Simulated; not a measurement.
# Er4Rh4Bi4, a composed functional: a self-consistent calculation at fixed positions

Program: an electronic-structure code (development build), plane waves with its own PAW datasets. The cell is disordered. It was generated, and needn't be a real material.

## Input

Lengths are in Å, energies in eV and positions fractional. Keys for the starting density, mixing and convergence are left out.

```yaml
crystal:
  lattice:
    - [5.934411, 0.063103, 0.379618]
    - [0.227908, 7.417782, 0.235003]
    - [0.272416, -0.692756, 6.1965]
  atoms:
    - { symbol: Er, position: [0.84685, 0.181171, 0.893098] }
    - { symbol: Er, position: [0.45252, 0.724552, 0.019387] }
    - { symbol: Er, position: [0.267395, 0.513081, 0.614173] }
    - { symbol: Er, position: [0.031173, 0.791279, 0.332238] }
    - { symbol: Rh, position: [0.670642, 0.882093, 0.658172] }
    - { symbol: Rh, position: [0.258284, 0.08368, 0.14514] }
    - { symbol: Rh, position: [0.508548, 0.367222, 0.207369] }
    - { symbol: Rh, position: [0.728613, 0.541219, 0.500888] }
    - { symbol: Bi, position: [0.887985, 0.570918, 0.920003] }
    - { symbol: Bi, position: [0.652003, 0.038661, 0.293356] }
    - { symbol: Bi, position: [0.059858, 0.399249, 0.224899] }
    - { symbol: Bi, position: [0.231371, 0.945902, 0.708472] }
kpoints:
  mp_grid: { grid: [3, 3, 3], shift: [0.5, 0.5, 0.0] }
magnetization:
  spin_polarized: false
scf:
  occupations: { method: fermi_dirac, width: 0.1075 }
  lower_state_search: "off"
hamiltonian:
  pseudopotentials: { kind: paw }
  xc: { exchange: { rpw86: 0.53, slater: 0.47 }, correlation: pbe }
basis:
  ecutwfc: 420
```

## Result

- Free energy: -122291.6402 eV per cell, -10190.9700 eV per atom (its zero depends on the PAW datasets)
- Energy extrapolated to zero smearing: -122290.4303 eV per cell
- Valence electrons: 216
- k-points at the start of the run: 14
- Spin: not polarised

Electrons near each atom are the smooth valence density's integral over a sphere (radii in Å: Er 1.40, Rh 1.40, Bi 1.40). The spheres may overlap, only waves up to 11 Å⁻¹ are summed, and the values aren't ionic charges.

| Atom | Electrons |
|---|---|
| Er 1 | 20.18 |
| Er 2 | 20.24 |
| Er 3 | 20.20 |
| Er 4 | 20.31 |
| Rh 5 | 16.36 |
| Rh 6 | 16.37 |
| Rh 7 | 16.36 |
| Rh 8 | 16.30 |
| Bi 9 | 13.22 |
| Bi 10 | 13.09 |
| Bi 11 | 13.29 |
| Bi 12 | 13.05 |

Long-wave Fourier components of the smooth valence density, as its integral over the cell times exp(-iG·r), in electrons:

| h k l | d, Å | Re | Im |
|---|---|---|---|
| 0 1 0 | 7.392 | -7.47 | 17.1 |
| 0 0 1 | 6.184 | 6.56 | -14.6 |
| 1 0 0 | 5.905 | -0.18 | 2.40 |
| 0 1 -1 | 4.951 | 23.7 | -19.1 |
| 1 1 0 | 4.736 | 3.69 | -2.00 |
| 0 1 1 | 4.560 | -0.57 | -16.5 |
| 1 0 1 | 4.526 | -14.1 | 0.39 |
| 1 -1 0 | 4.501 | -7.39 | 6.44 |
| 1 0 -1 | 4.055 | 4.92 | -2.41 |
| 1 -1 1 | 3.897 | -45.6 | 5.86 |
| 1 1 1 | 3.824 | 25.6 | -29.3 |
| 1 1 -1 | 3.699 | -4.55 | -36.9 |
| 0 2 0 | 3.696 | 17.6 | -1.20 |
| 1 -1 -1 | 3.427 | 20.1 | 19.3 |

This state isn't known to be the ground state.
